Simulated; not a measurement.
# V, RPBE with spin-orbit coupling: a self-consistent calculation at fixed positions

Program: an electronic-structure code (development build), plane waves with its own PAW datasets. The cell is a known structure type with other elements put in, at an estimated volume. It was generated, and needn't be a real material.

## Input

Lengths are in Å, energies in eV and positions fractional. Keys for the starting density, mixing and convergence are left out.

```yaml
crystal:
  lattice:
    - [-1.558664, 1.558664, 1.558664]
    - [1.558664, -1.558664, 1.558664]
    - [1.558664, 1.558664, -1.558664]
  atoms:
    - { symbol: V, position: [0.0, 0.0, 0.0], spin: 2, spin_axis: [0.57735, 0.57735, -0.57735] }
kpoints:
  mp_grid: { grid: [8, 8, 8], shift: [0.0, 0.0, 0.0] }
magnetization:
  noncollinear: true
  spin_orbit: true
scf:
  occupations: { method: fermi_dirac }
hamiltonian:
  pseudopotentials: { kind: paw_fr }
  xc: rpbe
basis:
  ecutwfc: 420
```

## Result

- Free energy: -2916.8923 eV per cell, -2916.8923 eV per atom (its zero depends on the PAW datasets)
- Energy extrapolated to zero smearing: -2916.8604 eV per cell
- Valence electrons: 13
- k-points at the start of the run: 65
- Spin: spinor wavefunctions, with every site's spin moment under 0.01 μB

Electrons near each atom are the smooth valence density's integral over a sphere (radii in Å: V 1.40). The spheres may overlap, only waves up to 11 Å⁻¹ are summed, and the values aren't ionic charges.

| Atom | Electrons |
|---|---|
| V 1 | 12.21 |

Long-wave Fourier components of the smooth valence density, as its integral over the cell times exp(-iG·r), in electrons:

| h k l | d, Å | Re | Im |
|---|---|---|---|
| 0 0 1 | 2.204 | 6.30 | 0.00 |
| 0 1 0 | 2.204 | 6.30 | 0.00 |
| 0 1 -1 | 2.204 | 6.30 | 0.00 |
| 1 0 0 | 2.204 | 6.30 | 0.00 |
| 1 0 -1 | 2.204 | 6.30 | 0.00 |
| 1 -1 0 | 2.204 | 6.30 | 0.00 |
| 1 1 -1 | 1.559 | 4.01 | 0.00 |
| 1 -1 1 | 1.559 | 4.01 | 0.00 |
| 1 -1 -1 | 1.559 | 4.01 | 0.00 |
| 0 1 1 | 1.273 | 2.65 | 0.00 |
| 0 1 -2 | 1.273 | 2.65 | 0.00 |
| 0 2 -1 | 1.273 | 2.65 | 0.00 |
| 1 0 1 | 1.273 | 2.65 | 0.00 |
| 1 0 -2 | 1.273 | 2.65 | 0.00 |

This state isn't known to be the ground state.
